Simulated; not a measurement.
# Er2BaNiO4, PBE: a self-consistent calculation at fixed positions

Program: an electronic-structure code (development build), plane waves with its own PAW datasets. The cell is a crystal's, with a point defect. It was generated, and needn't be a real material.

## Input

Lengths are in Å, energies in eV and positions fractional. Keys for the starting density, mixing and convergence are left out.

```yaml
crystal:
  lattice:
    - [-0.052819, 5.71686, -0.114679]
    - [3.80891, -0.034546, -0.004901]
    - [1.885419, 2.954004, -5.797327]
  atoms:
    - { symbol: Er, position: [0.200921, 0.192705, 0.599049] }
    - { symbol: Er, position: [0.789667, 0.79572, 0.423427] }
    - { symbol: Ba, position: [0.496856, 0.993594, 0.024182] }
    - { symbol: Ni, position: [0.011914, 0.521384, 0.998143] }
    - { symbol: O, position: [0.376985, 0.666006, 0.679134] }
    - { symbol: O, position: [0.621851, 0.322617, 0.310321] }
    - { symbol: O, position: [0.106137, 0.338678, 0.288319] }
    - { symbol: O, position: [0.999644, 0.013889, 0.996694] }
kpoints:
  mp_grid: { grid: [4, 5, 3], shift: [0.5, 0.0, 0.5] }
magnetization:
  spin_polarized: false
scf:
  occupations: { method: fermi_dirac }
  lower_state_search: "off"
hamiltonian:
  pseudopotentials: { kind: paw }
  xc: pbe
basis:
  ecutwfc: 420
```

## Result

- Free energy: -38238.7930 eV per cell, -4779.8491 eV per atom (its zero depends on the PAW datasets)
- Energy extrapolated to zero smearing: -38238.2186 eV per cell
- Valence electrons: 96
- k-points at the start of the run: 30
- Spin: not polarised

Electrons near each atom are the smooth valence density's integral over a sphere (radii in Å: Er 1.40, Ba 1.40, Ni 1.38, O 0.95). The spheres may overlap, only waves up to 11 Å⁻¹ are summed, and the values aren't ionic charges.

| Atom | Electrons |
|---|---|
| Er 1 | 20.19 |
| Er 2 | 20.14 |
| Ba 3 | 7.38 |
| Ni 4 | 17.94 |
| O 5 | 5.66 |
| O 6 | 5.63 |
| O 7 | 5.62 |
| O 8 | 5.72 |

Long-wave Fourier components of the smooth valence density, as its integral over the cell times exp(-iG·r), in electrons:

| h k l | d, Å | Re | Im |
|---|---|---|---|
| 0 0 1 | 5.734 | -9.25 | -4.16 |
| 1 0 1 | 5.197 | 31.0 | -3.40 |
| 1 0 0 | 5.034 | 21.6 | -4.48 |
| 0 1 1 | 3.618 | -7.40 | 3.90 |
| 0 1 0 | 3.611 | -2.06 | -2.37 |
| 1 0 2 | 3.237 | -9.59 | 7.57 |
| 1 -1 0 | 3.196 | 15.2 | 4.17 |
| 1 1 1 | 3.142 | 16.0 | 7.16 |
| 1 0 -1 | 3.120 | -8.49 | 0.14 |
| 0 0 2 | 2.867 | 23.4 | -0.47 |
| 2 0 1 | 2.856 | 36.1 | -2.57 |
| 1 -1 1 | 2.815 | -37.5 | 0.27 |
| 1 1 2 | 2.784 | -38.9 | 3.30 |
| 1 -1 -1 | 2.769 | -31.6 | -3.38 |

This state isn't known to be the ground state.
